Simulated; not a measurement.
# LiBa2OsO6, r2SCAN: a self-consistent calculation at fixed positions

Program: an electronic-structure code (development build), plane waves with its own PAW datasets. The cell is a slab in vacuum. It was generated, and needn't be a real material.

## Input

Lengths are in Å, energies in eV and positions fractional. Keys for the starting density, mixing and convergence are left out.

```yaml
crystal:
  lattice:
    - [5.723655, 0.0, 0.0]
    - [2.842355, 4.935363, 0.0]
    - [0.0, 0.0, 12.038097]
  atoms:
    - { symbol: Li, position: [0.712497, 0.698044, 0.222846] }
    - { symbol: Ba, position: [0.368219, 0.362366, 0.140409] }
    - { symbol: Ba, position: [0.035565, 0.068603, 0.33785] }
    - { symbol: Os, position: [0.048967, 0.012813, 0.03896] }
    - { symbol: O, position: [0.527676, 0.523839, 0.342065] }
    - { symbol: O, position: [0.902822, 0.336485, 0.139326] }
    - { symbol: O, position: [0.889731, 0.879643, 0.130514] }
    - { symbol: O, position: [0.53534, 0.081613, 0.339709] }
    - { symbol: O, position: [0.340352, 0.887601, 0.143231] }
    - { symbol: O, position: [0.029951, 0.540779, 0.339663] }
kpoints:
  mp_grid: { grid: [4, 4, 1], shift: [0.0, 0.5, 0.0] }
magnetization:
  spin_polarized: false
scf:
  occupations: { method: fermi_dirac }
  lower_state_search: "off"
hamiltonian:
  pseudopotentials: { kind: paw }
  xc: r2scan
basis:
  ecutwfc: 500
```

## Result

- Free energy: -26935.0607 eV per cell, -2693.5061 eV per atom (its zero depends on the PAW datasets)
- Energy extrapolated to zero smearing: -26934.8391 eV per cell
- Valence electrons: 75
- k-points at the start of the run: 8
- Spin: not polarised

Electrons near each atom are the smooth valence density's integral over a sphere (radii in Å: Li 1.40, Ba 1.40, Os 1.40, O 0.95). The spheres may overlap, only waves up to 11 Å⁻¹ are summed, and the values aren't ionic charges.

| Atom | Electrons |
|---|---|
| Li 1 | 3.11 |
| Ba 2 | 7.36 |
| Ba 3 | 7.35 |
| Os 4 | 15.12 |
| O 5 | 5.32 |
| O 6 | 5.59 |
| O 7 | 5.68 |
| O 8 | 5.33 |
| O 9 | 5.63 |
| O 10 | 5.35 |

Long-wave Fourier components of the smooth valence density, as its integral over the cell times exp(-iG·r), in electrons:

| h k l | d, Å | Re | Im |
|---|---|---|---|
| 0 0 1 | 12.038 | 18.0 | -50.1 |
| 0 0 2 | 6.019 | -5.09 | -9.11 |
| 1 0 0 | 4.960 | 13.7 | -4.38 |
| 1 1 0 | 4.943 | 11.8 | -4.81 |
| 0 1 0 | 4.935 | 12.6 | -4.01 |
| 1 0 1 | 4.586 | 11.4 | -8.18 |
| 1 0 -1 | 4.586 | 13.3 | -0.47 |
| 1 1 1 | 4.572 | 9.11 | -6.94 |
| 1 1 -1 | 4.572 | 12.4 | -2.20 |
| 0 1 1 | 4.566 | 10.6 | -2.89 |
| 0 1 -1 | 4.566 | 15.3 | 2.69 |
| 0 0 3 | 4.013 | 9.88 | -19.0 |
| 1 0 2 | 3.828 | 7.07 | -10.6 |
| 1 0 -2 | 3.828 | 12.0 | 3.16 |

This state isn't known to be the ground state.
